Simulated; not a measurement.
# B4Ta4Ir4, r2SCAN: a self-consistent calculation at fixed positions

Program: an electronic-structure code (development build), plane waves with its own PAW datasets. The cell is a known structure type with other elements put in, at an estimated volume. It was generated, and needn't be a real material.

## Input

Lengths are in Å, energies in eV and positions fractional. Keys for the starting density, mixing and convergence are left out.

```yaml
crystal:
  lattice:
    - [5.946616, 0.0, 0.0]
    - [0.0, 3.529053, 0.0]
    - [0.0, 0.0, 6.772941]
  atoms:
    - { symbol: B, position: [0.7327, 0.25, 0.3772] }
    - { symbol: B, position: [0.7673, 0.75, 0.8772] }
    - { symbol: B, position: [0.2327, 0.25, 0.1228] }
    - { symbol: B, position: [0.2673, 0.75, 0.6228] }
    - { symbol: Ta, position: [0.97618, 0.25, 0.6721] }
    - { symbol: Ta, position: [0.52382, 0.75, 0.1721] }
    - { symbol: Ta, position: [0.47618, 0.25, 0.8279] }
    - { symbol: Ta, position: [0.02382, 0.75, 0.3279] }
    - { symbol: Ir, position: [0.35459, 0.25, 0.43558] }
    - { symbol: Ir, position: [0.14541, 0.75, 0.93558] }
    - { symbol: Ir, position: [0.85459, 0.25, 0.06442] }
    - { symbol: Ir, position: [0.64541, 0.75, 0.56442] }
kpoints:
  mp_grid: { grid: [3, 5, 3], shift: [0.0, 0.0, 0.0] }
magnetization:
  spin_polarized: false
scf:
  occupations: { method: fermi_dirac }
  lower_state_search: "off"
hamiltonian:
  pseudopotentials: { kind: paw }
  xc: r2scan
basis:
  ecutwfc: 500
```

## Result

- Free energy: -88205.6964 eV per cell, -7350.4747 eV per atom (its zero depends on the PAW datasets)
- Energy extrapolated to zero smearing: -88205.6160 eV per cell
- Valence electrons: 132
- k-points at the start of the run: 12
- Spin: not polarised

Electrons near each atom are the smooth valence density's integral over a sphere (radii in Å: B 1.15, Ta 1.40, Ir 1.40). The spheres may overlap, only waves up to 11 Å⁻¹ are summed, and the values aren't ionic charges.

| Atom | Electrons |
|---|---|
| B 1 | 3.15 |
| B 2 | 3.15 |
| B 3 | 3.15 |
| B 4 | 3.15 |
| Ta 5 | 11.49 |
| Ta 6 | 11.49 |
| Ta 7 | 11.49 |
| Ta 8 | 11.49 |
| Ir 9 | 16.70 |
| Ir 10 | 16.70 |
| Ir 11 | 16.70 |
| Ir 12 | 16.70 |

Long-wave Fourier components of the smooth valence density, as its integral over the cell times exp(-iG·r), in electrons:

| h k l | d, Å | Re | Im |
|---|---|---|---|
| 1 0 1 | 4.469 | 12.9 | 0.00 |
| 1 0 -1 | 4.469 | 12.9 | 0.00 |
| 0 0 2 | 3.386 | 14.1 | 0.00 |
| 0 1 1 | 3.130 | 3.88 | 0.00 |
| 0 1 -1 | 3.130 | -3.88 | 0.00 |
| 2 0 0 | 2.973 | 9.37 | 0.00 |
| 1 0 2 | 2.943 | 20.4 | 0.00 |
| 1 0 -2 | 2.943 | -20.4 | 0.00 |
| 1 1 1 | 2.769 | 21.6 | 0.00 |
| 1 1 -1 | 2.769 | 21.6 | 0.00 |
| 1 -1 1 | 2.769 | -21.6 | 0.00 |
| 1 -1 -1 | 2.769 | -21.6 | 0.00 |
| 2 0 1 | 2.723 | 7.02 | 0.00 |
| 2 0 -1 | 2.723 | -7.02 | 0.00 |

This state isn't known to be the ground state.
